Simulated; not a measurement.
# Co4B3Ir, PBE: a self-consistent calculation at fixed positions

Program: an electronic-structure code (development build), plane waves with its own PAW datasets. The cell is a crystal's, with a point defect. It was generated, and needn't be a real material.

## Input

Lengths are in Å, energies in eV and positions fractional. Keys for the starting density, mixing and convergence are left out.

```yaml
crystal:
  lattice:
    - [4.150808, 0.005387, -0.005333]
    - [0.007154, 5.533318, 0.000888]
    - [-0.004102, 0.000515, 3.214328]
  atoms:
    - { symbol: Co, position: [0.141435, 0.211799, 0.273665] }
    - { symbol: Co, position: [0.898306, 0.797872, 0.75864] }
    - { symbol: Co, position: [0.611417, 0.305725, 0.720921] }
    - { symbol: Co, position: [0.363469, 0.703031, 0.291416] }
    - { symbol: B, position: [0.633277, 0.055977, 0.271516] }
    - { symbol: B, position: [0.347795, 0.969196, 0.693686] }
    - { symbol: B, position: [0.130203, 0.431563, 0.740831] }
    - { symbol: Ir, position: [0.864658, 0.545748, 0.276188] }
kpoints:
  mp_grid: { grid: [4, 3, 6], shift: [0.5, 0.5, 0.0] }
magnetization:
  spin_polarized: false
scf:
  occupations: { method: fermi_dirac }
  lower_state_search: "off"
hamiltonian:
  pseudopotentials: { kind: paw }
  xc: pbe
basis:
  ecutwfc: 420
```

## Result

- Free energy: -32902.8560 eV per cell, -4112.8570 eV per atom (its zero depends on the PAW datasets)
- Energy extrapolated to zero smearing: -32902.7278 eV per cell
- Valence electrons: 94
- k-points at the start of the run: 36
- Spin: not polarised

Electrons near each atom are the smooth valence density's integral over a sphere (radii in Å: Co 1.39, B 1.15, Ir 1.40). The spheres may overlap, only waves up to 11 Å⁻¹ are summed, and the values aren't ionic charges.

| Atom | Electrons |
|---|---|
| Co 1 | 17.75 |
| Co 2 | 17.88 |
| Co 3 | 17.68 |
| Co 4 | 17.63 |
| B 5 | 2.96 |
| B 6 | 3.01 |
| B 7 | 3.56 |
| Ir 8 | 17.47 |

Long-wave Fourier components of the smooth valence density, as its integral over the cell times exp(-iG·r), in electrons:

| h k l | d, Å | Re | Im |
|---|---|---|---|
| 0 1 0 | 5.533 | -12.9 | 2.71 |
| 1 0 0 | 4.151 | 7.47 | 3.69 |
| 1 1 0 | 3.325 | -0.69 | -2.03 |
| 1 -1 0 | 3.316 | 3.46 | -12.1 |
| 0 0 1 | 3.214 | -9.62 | -8.61 |
| 0 1 1 | 2.780 | 4.00 | 8.66 |
| 0 1 -1 | 2.779 | 0.73 | -6.57 |
| 0 2 0 | 2.767 | -29.6 | -2.02 |
| 1 0 -1 | 2.545 | 25.3 | 5.71 |
| 1 0 1 | 2.538 | -20.6 | -2.04 |
| 1 1 -1 | 2.313 | 28.5 | -5.06 |
| 1 -1 -1 | 2.311 | -21.2 | -4.25 |
| 1 1 1 | 2.309 | -33.0 | 10.6 |
| 1 -1 1 | 2.305 | 25.2 | 3.54 |

This state isn't known to be the ground state.
